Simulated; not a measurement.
# K2NaF5Mo, PBE: a self-consistent calculation at fixed positions

Program: an electronic-structure code (development build), plane waves with its own PAW datasets. The cell is a crystal's, with a point defect. It was generated, and needn't be a real material.

## Input

Lengths are in Å, energies in eV and positions fractional. Keys for the starting density, mixing and convergence are left out.

```yaml
crystal:
  lattice:
    - [-0.155432, 4.290649, 4.417756]
    - [4.215422, -0.156097, 4.418421]
    - [4.029332, 4.105224, 0.029993]
  atoms:
    - { symbol: K, position: [0.276486, 0.249972, 0.225215] }
    - { symbol: K, position: [0.746402, 0.725934, 0.756739] }
    - { symbol: Na, position: [0.491918, 0.480295, 0.494666] }
    - { symbol: F, position: [0.744772, 0.232147, 0.262075] }
    - { symbol: F, position: [0.24238, 0.765384, 0.240798] }
    - { symbol: F, position: [0.240973, 0.767453, 0.769352] }
    - { symbol: F, position: [0.769336, 0.208976, 0.758564] }
    - { symbol: F, position: [0.767847, 0.779828, 0.226098] }
    - { symbol: Mo, position: [0.975409, 0.00358, 0.035964] }
kpoints:
  mp_grid: { grid: [4, 4, 4], shift: [0.0, 0.5, 0.5] }
magnetization:
  spin_polarized: false
scf:
  occupations: { method: fermi_dirac }
  lower_state_search: "off"
hamiltonian:
  pseudopotentials: { kind: paw }
  xc: pbe
total_charge: 2
basis:
  ecutwfc: 420
```

## Result

- Free energy: -13576.7472 eV per cell, -1508.5275 eV per atom (its zero depends on the PAW datasets)
- Energy extrapolated to zero smearing: -13576.5803 eV per cell
- Valence electrons: 74
- k-points at the start of the run: 32
- Spin: not polarised

Electrons near each atom are the smooth valence density's integral over a sphere (radii in Å: K 1.40, Na 1.40, F 0.96, Mo 1.40). The spheres may overlap, only waves up to 11 Å⁻¹ are summed, and the values aren't ionic charges.

| Atom | Electrons |
|---|---|
| K 1 | 7.76 |
| K 2 | 7.76 |
| Na 3 | 8.42 |
| F 4 | 6.71 |
| F 5 | 6.65 |
| F 6 | 6.63 |
| F 7 | 6.64 |
| F 8 | 6.67 |
| Mo 9 | 12.63 |

Long-wave Fourier components of the smooth valence density, as its integral over the cell times exp(-iG·r), in electrons:

| h k l | d, Å | Re | Im |
|---|---|---|---|
| 0 1 0 | 5.089 | 6.85 | 5.50 |
| 1 0 0 | 5.087 | 3.41 | 7.83 |
| 1 1 1 | 4.837 | 5.87 | 3.99 |
| 0 0 1 | 4.793 | 5.71 | -8.89 |
| 1 1 0 | 4.403 | 23.6 | 5.58 |
| 1 0 1 | 4.265 | 10.4 | 0.14 |
| 0 1 1 | 4.190 | 10.2 | -0.87 |
| 1 -1 0 | 3.117 | 8.41 | 0.52 |
| 2 1 1 | 3.075 | 19.1 | 3.38 |
| 0 1 -1 | 3.053 | 19.3 | 4.47 |
| 1 2 1 | 3.047 | 18.8 | 6.45 |
| 1 0 -1 | 3.024 | 18.5 | 1.13 |
| 1 1 2 | 2.876 | 6.98 | 1.56 |
| 1 2 0 | 2.656 | 5.11 | -5.09 |

This state isn't known to be the ground state.
